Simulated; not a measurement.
# Br6Cr2H2, a composed functional: a self-consistent calculation at fixed positions

Program: an electronic-structure code (development build), plane waves with its own PAW datasets. The cell is a known structure type with other elements put in, at an estimated volume. It was generated, and needn't be a real material.

## Input

Lengths are in Å, energies in eV and positions fractional. Keys for the starting density, mixing and convergence are left out.

```yaml
crystal:
  lattice:
    - [3.206656, 5.554089, 0.0]
    - [-3.206656, 5.554089, 0.0]
    - [0.0, 0.0, 7.389169]
  atoms:
    - { symbol: Br, position: [0.69118, 0.94259, 0.0] }
    - { symbol: Br, position: [0.05741, 0.63377, 0.5] }
    - { symbol: Br, position: [0.36623, 0.69118, 0.0] }
    - { symbol: Br, position: [0.30882, 0.05741, 0.5] }
    - { symbol: Br, position: [0.94259, 0.36623, 0.0] }
    - { symbol: Br, position: [0.63377, 0.30882, 0.5] }
    - { symbol: Cr, position: [0.6667, 0.6666, 0.084] }
    - { symbol: Cr, position: [0.3334, 0.3333, 0.584] }
    - { symbol: H, position: [0.6667, 0.6666, 0.232] }
    - { symbol: H, position: [0.3334, 0.3333, 0.732] }
kpoints:
  mp_grid: { grid: [3, 3, 3], shift: [0.0, 0.0, 0.0] }
magnetization:
  spin_polarized: false
scf:
  occupations: { method: fermi_dirac }
  lower_state_search: "off"
hamiltonian:
  pseudopotentials: { kind: paw }
  xc:
    exchange: { pbe: { weight: 1.0, kappa: 0.627, mu: 0.1571 } }
    correlation: lyp
basis:
  ecutwfc: 420
```

## Result

- Free energy: -23214.9928 eV per cell, -2321.4993 eV per atom (its zero depends on the PAW datasets)
- Energy extrapolated to zero smearing: -23214.7716 eV per cell
- Valence electrons: 72
- k-points at the start of the run: 14
- Spin: not polarised

Electrons near each atom are the smooth valence density's integral over a sphere (radii in Å: Br 1.40, Cr 1.40, H 0.66). The spheres may overlap, only waves up to 11 Å⁻¹ are summed, and the values aren't ionic charges.

| Atom | Electrons |
|---|---|
| Br 1 | 6.48 |
| Br 2 | 6.48 |
| Br 3 | 6.48 |
| Br 4 | 6.48 |
| Br 5 | 6.48 |
| Br 6 | 6.48 |
| Cr 7 | 15.73 |
| Cr 8 | 15.73 |
| H 9 | 1.30 |
| H 10 | 1.30 |

Long-wave Fourier components of the smooth valence density, as its integral over the cell times exp(-iG·r), in electrons:

| h k l | d, Å | Re | Im |
|---|---|---|---|
| 0 1 0 | 5.554 | -14.1 | 0.00 |
| 1 0 0 | 5.554 | -14.1 | 0.00 |
| 1 1 0 | 5.554 | -14.1 | 0.00 |
| 0 1 1 | 4.440 | 11.4 | 22.3 |
| 0 1 -1 | 4.440 | -11.4 | 22.3 |
| 1 0 1 | 4.440 | 11.4 | 22.3 |
| 1 0 -1 | 4.440 | -11.4 | 22.3 |
| 1 1 1 | 4.440 | -11.4 | -22.3 |
| 1 1 -1 | 4.440 | 11.4 | -22.3 |
| 0 0 2 | 3.695 | 31.9 | -18.8 |
| 1 -1 0 | 3.207 | 12.7 | -0.01 |
| 2 1 0 | 3.207 | 12.7 | -0.01 |
| 1 2 0 | 3.207 | 12.7 | 0.01 |
| 0 1 2 | 3.076 | -4.67 | 8.47 |

This state isn't known to be the ground state.
